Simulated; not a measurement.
# Sn4Ce2, a composed functional: a self-consistent calculation at fixed positions

Program: an electronic-structure code (development build), plane waves with its own PAW datasets. The cell is a known structure type with other elements put in, at an estimated volume. It was generated, and needn't be a real material.

## Input

Lengths are in Å, energies in eV and positions fractional. Keys for the starting density, mixing and convergence are left out.

```yaml
crystal:
  lattice:
    - [0.0, 4.589063, 0.0]
    - [4.589063, 0.0, 0.0]
    - [2.294531, 2.294531, -7.729464]
  atoms:
    - { symbol: Sn, position: [0.415, 0.415, 0.17] }
    - { symbol: Sn, position: [0.165, 0.665, 0.67] }
    - { symbol: Sn, position: [0.335, 0.835, 0.33] }
    - { symbol: Sn, position: [0.585, 0.585, 0.83] }
    - { symbol: Ce, position: [0.0, 0.0, 0.0] }
    - { symbol: Ce, position: [0.75, 0.25, 0.5] }
kpoints:
  mp_grid: { grid: [4, 4, 3], shift: [0.0, 0.0, 0.5] }
magnetization:
  spin_polarized: false
scf:
  occupations: { method: fermi_dirac }
  lower_state_search: "off"
hamiltonian:
  pseudopotentials: { kind: paw }
  xc: { exchange: { rpbe: 0.77, pbe: 0.23 }, correlation: pbesol }
basis:
  ecutwfc: 420
```

## Result

- Free energy: -37350.2182 eV per cell, -6225.0364 eV per atom (its zero depends on the PAW datasets)
- Energy extrapolated to zero smearing: -37349.9480 eV per cell
- Valence electrons: 80
- k-points at the start of the run: 17
- Spin: not polarised

Electrons near each atom are the smooth valence density's integral over a sphere (radii in Å: Sn 1.40, Ce 1.40). The spheres may overlap, only waves up to 11 Å⁻¹ are summed, and the values aren't ionic charges.

| Atom | Electrons |
|---|---|
| Sn 1 | 12.57 |
| Sn 2 | 12.57 |
| Sn 3 | 12.57 |
| Sn 4 | 12.57 |
| Ce 5 | 9.32 |
| Ce 6 | 9.32 |

Long-wave Fourier components of the smooth valence density, as its integral over the cell times exp(-iG·r), in electrons:

| h k l | d, Å | Re | Im |
|---|---|---|---|
| 0 1 0 | 4.399 | -10.8 | 10.8 |
| 0 1 1 | 4.399 | -10.8 | -10.8 |
| 1 0 0 | 4.399 | -10.8 | -10.8 |
| 1 0 1 | 4.399 | -10.8 | 10.8 |
| 0 0 2 | 3.865 | -8.22 | 0.00 |
| 0 1 2 | 3.427 | 6.10 | -6.10 |
| 0 1 -1 | 3.427 | 6.10 | 6.10 |
| 1 0 2 | 3.427 | 6.10 | 6.10 |
| 1 0 -1 | 3.427 | 6.10 | -6.10 |
| 1 1 0 | 2.992 | 24.7 | 0.00 |
| 1 1 2 | 2.992 | 24.7 | 0.00 |
| 1 -1 1 | 2.992 | 24.7 | 0.00 |
| 1 -1 -1 | 2.992 | 24.7 | 0.00 |
| 0 1 3 | 2.564 | 15.9 | 15.9 |

This state isn't known to be the ground state.
